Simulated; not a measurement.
# Cu4Y2, a composed functional: a self-consistent calculation at fixed positions

Program: an electronic-structure code (development build), plane waves with its own PAW datasets. The cell is strained, with displaced atoms. It was generated, and needn't be a real material.

## Input

Lengths are in Å, energies in eV and positions fractional. Keys for the starting density, mixing and convergence are left out.

```yaml
crystal:
  lattice:
    - [-2.221674, 3.482511, 3.718016]
    - [4.444951, -0.002371, 0.003183]
    - [2.217881, 3.519138, -3.754814]
  atoms:
    - { symbol: Cu, position: [0.223199, 0.131701, 0.915055] }
    - { symbol: Cu, position: [0.595688, 0.159798, 0.287275] }
    - { symbol: Cu, position: [0.806093, 0.86245, 0.092116] }
    - { symbol: Cu, position: [0.376787, 0.851247, 0.703529] }
    - { symbol: "Y", position: [0.801391, 0.572403, 0.69324] }
    - { symbol: "Y", position: [0.223638, 0.447262, 0.300761] }
kpoints:
  mp_grid: { grid: [2, 3, 2], shift: [0, 0, 0] }
magnetization:
  spin_polarized: false
scf:
  occupations: { method: fermi_dirac }
hamiltonian:
  pseudopotentials: { kind: paw }
  xc: { exchange: pbe, correlation: pbe, exx: { coeff: 0.284 } }
basis:
  ecutwfc: 420
```

## Result

The hybrid ran on the mesh above. Its free energy and density were then corrected to a 4×5×4 mesh, by adding the change that a PBE run showed between the two meshes.

- Free energy: -34200.0097 eV per cell, -5700.0016 eV per atom (its zero depends on the PAW datasets)
- Valence electrons: 98
- k-points at the start of the run: 8
- Spin: not polarised

Electrons near each atom are the smooth valence density's integral over a sphere (radii in Å: Cu 1.40, Y 1.40). The spheres may overlap, only waves up to 11 Å⁻¹ are summed, and the values aren't ionic charges.

| Atom | Electrons |
|---|---|
| Cu 1 | 18.58 |
| Cu 2 | 18.55 |
| Cu 3 | 18.52 |
| Cu 4 | 18.56 |
| Y 5 | 8.74 |
| Y 6 | 8.77 |

Long-wave Fourier components of the smooth valence density, as its integral over the cell times exp(-iG·r), in electrons:

| h k l | d, Å | Re | Im |
|---|---|---|---|
| 0 0 1 | 5.137 | 15.0 | -1.04 |
| 1 0 0 | 5.084 | -13.8 | -3.45 |
| 0 1 0 | 3.823 | 27.3 | 0.51 |
| 1 -1 -1 | 3.818 | 20.4 | 0.53 |
| 1 -1 0 | 3.754 | -0.17 | -6.92 |
| 0 1 1 | 3.751 | -0.22 | 0.10 |
| 1 0 -1 | 3.738 | -11.6 | -1.17 |
| 1 0 1 | 3.501 | 35.8 | 1.07 |
| 0 1 -1 | 2.658 | 28.3 | -1.43 |
| 1 -1 -2 | 2.654 | 23.2 | 1.00 |
| 1 1 0 | 2.642 | -17.9 | 1.97 |
| 2 -1 -1 | 2.640 | -18.4 | 4.52 |
| 1 -1 1 | 2.590 | 33.9 | -3.64 |
| 0 1 2 | 2.586 | 32.4 | -0.95 |

This state isn't known to be the ground state.
